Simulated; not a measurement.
# NBiCa3, revPBE: a self-consistent calculation at fixed positions

Program: an electronic-structure code (development build), plane waves with its own PAW datasets. The cell is strained, with displaced atoms. It was generated, and needn't be a real material.

## Input

Lengths are in Å, energies in eV and positions fractional. Keys for the starting density, mixing and convergence are left out.

```yaml
crystal:
  lattice:
    - [4.894527, -0.024454, -0.020555]
    - [-0.024454, 4.934228, 0.008182]
    - [-0.020555, 0.008182, 5.012441]
  atoms:
    - { symbol: "N", position: [0.50374, 0.473602, 0.473905] }
    - { symbol: Bi, position: [0.97036, 0.986354, 0.98685] }
    - { symbol: Ca, position: [0.993631, 0.532856, 0.483687] }
    - { symbol: Ca, position: [0.534505, 0.007352, 0.478797] }
    - { symbol: Ca, position: [0.530502, 0.471237, 0.102016] }
kpoints:
  mp_grid: { grid: [4, 4, 4], shift: [0.0, 0.5, 0.0] }
magnetization:
  spin_polarized: false
scf:
  occupations: { method: fermi_dirac }
  lower_state_search: "off"
hamiltonian:
  pseudopotentials: { kind: paw }
  xc: revpbe
basis:
  ecutwfc: 420
```

## Result

- Free energy: -18255.6700 eV per cell, -3651.1340 eV per atom (its zero depends on the PAW datasets)
- Energy extrapolated to zero smearing: -18255.6693 eV per cell
- Valence electrons: 50
- k-points at the start of the run: 32
- Spin: not polarised

Electrons near each atom are the smooth valence density's integral over a sphere (radii in Å: N 1.02, Bi 1.40, Ca 1.40). The spheres may overlap, only waves up to 11 Å⁻¹ are summed, and the values aren't ionic charges.

| Atom | Electrons |
|---|---|
| N 1 | 4.89 |
| Bi 2 | 13.00 |
| Ca 3 | 8.52 |
| Ca 4 | 8.56 |
| Ca 5 | 9.09 |

Long-wave Fourier components of the smooth valence density, as its integral over the cell times exp(-iG·r), in electrons:

| h k l | d, Å | Re | Im |
|---|---|---|---|
| 0 0 1 | 5.012 | -1.92 | -6.26 |
| 0 1 0 | 4.934 | -0.40 | 0.06 |
| 1 0 0 | 4.894 | -0.61 | 5.72 |
| 0 1 1 | 3.522 | 7.30 | 4.49 |
| 1 0 -1 | 3.516 | 7.11 | -4.31 |
| 0 1 -1 | 3.511 | 8.79 | -5.40 |
| 1 -1 0 | 3.492 | 6.83 | -2.64 |
| 1 0 1 | 3.487 | 8.68 | 6.27 |
| 1 1 0 | 3.458 | 6.94 | 5.64 |
| 1 -1 -1 | 2.876 | 20.1 | 1.92 |
| 1 -1 1 | 2.854 | 17.2 | -1.54 |
| 1 1 -1 | 2.851 | 18.5 | 1.15 |
| 1 1 1 | 2.841 | 18.7 | -2.79 |
| 0 0 2 | 2.506 | 19.6 | -0.21 |

This state isn't known to be the ground state.
